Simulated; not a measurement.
# I4F12, r2SCAN: a self-consistent calculation at fixed positions

Program: an electronic-structure code (development build), plane waves with its own PAW datasets. The cell is a known structure type with other elements put in, then strained and with its atoms displaced. It was generated, and needn't be a real material.

## Input

Lengths are in Å, energies in eV and positions fractional. Keys for the starting density, mixing and convergence are left out.

```yaml
crystal:
  lattice:
    - [9.208717, -0.019288, -0.09081]
    - [-0.013318, 6.666735, 0.08138]
    - [-0.046537, 0.0604, 4.89586]
  atoms:
    - { symbol: I, position: [0.162941, 0.250305, 0.385484] }
    - { symbol: I, position: [0.340692, 0.73801, 0.855104] }
    - { symbol: I, position: [0.656264, 0.251545, 0.122047] }
    - { symbol: I, position: [0.839106, 0.730808, 0.609293] }
    - { symbol: F, position: [0.031863, 0.262458, 0.106738] }
    - { symbol: F, position: [0.463287, 0.752343, 0.575033] }
    - { symbol: F, position: [0.540937, 0.247011, 0.41618] }
    - { symbol: F, position: [0.956719, 0.729253, 0.904591] }
    - { symbol: F, position: [0.142538, 0.518586, 0.38842] }
    - { symbol: F, position: [0.353252, 0.453692, 0.843703] }
    - { symbol: F, position: [0.652156, 0.945292, 0.164902] }
    - { symbol: F, position: [0.861326, 0.057827, 0.63607] }
    - { symbol: F, position: [0.864765, 0.441591, 0.609828] }
    - { symbol: F, position: [0.651623, 0.541955, 0.133813] }
    - { symbol: F, position: [0.35067, 0.016345, 0.852092] }
    - { symbol: F, position: [0.142144, 0.963188, 0.356211] }
kpoints:
  mp_grid: { grid: [2, 3, 4], shift: [0.5, 0.5, 0.5] }
magnetization:
  spin_polarized: false
scf:
  occupations: { method: fermi_dirac, width: 0.025 }
  lower_state_search: "off"
hamiltonian:
  pseudopotentials: { kind: paw }
  xc: r2scan
basis:
  ecutwfc: 500
```

## Result

- Free energy: -39814.6477 eV per cell, -2488.4155 eV per atom (its zero depends on the PAW datasets)
- Energy extrapolated to zero smearing: -39814.6477 eV per cell
- Valence electrons: 152
- k-points at the start of the run: 12
- Spin: not polarised

Electrons near each atom are the smooth valence density's integral over a sphere (radii in Å: I 1.40, F 0.96). The spheres may overlap, only waves up to 11 Å⁻¹ are summed, and the values aren't ionic charges.

| Atom | Electrons |
|---|---|
| I 1 | 15.86 |
| I 2 | 15.80 |
| I 3 | 15.42 |
| I 4 | 15.36 |
| F 5 | 6.79 |
| F 6 | 6.79 |
| F 7 | 6.78 |
| F 8 | 6.79 |
| F 9 | 6.84 |
| F 10 | 6.77 |
| F 11 | 6.69 |
| F 12 | 6.64 |
| F 13 | 6.72 |
| F 14 | 6.73 |
| F 15 | 6.79 |
| F 16 | 6.75 |

Long-wave Fourier components of the smooth valence density, as its integral over the cell times exp(-iG·r), in electrons:

| h k l | d, Å | Re | Im |
|---|---|---|---|
| 1 0 0 | 9.207 | 0.79 | 0.27 |
| 0 1 0 | 6.665 | -4.06 | -1.30 |
| 1 -1 0 | 5.409 | -1.66 | 1.44 |
| 1 1 0 | 5.389 | -1.96 | -3.10 |
| 0 0 1 | 4.894 | -6.56 | 0.17 |
| 2 0 0 | 4.604 | -12.0 | 0.82 |
| 1 0 -1 | 4.356 | -23.4 | 2.31 |
| 1 0 1 | 4.287 | -14.6 | 0.44 |
| 0 1 1 | 3.992 | -36.3 | -1.28 |
| 0 1 -1 | 3.900 | 36.3 | 3.37 |
| 2 -1 0 | 3.795 | 40.6 | -1.11 |
| 2 1 0 | 3.781 | -41.2 | -2.48 |
| 1 -1 -1 | 3.687 | -14.5 | 0.98 |
| 1 1 1 | 3.639 | 18.0 | 4.27 |

This state isn't known to be the ground state.
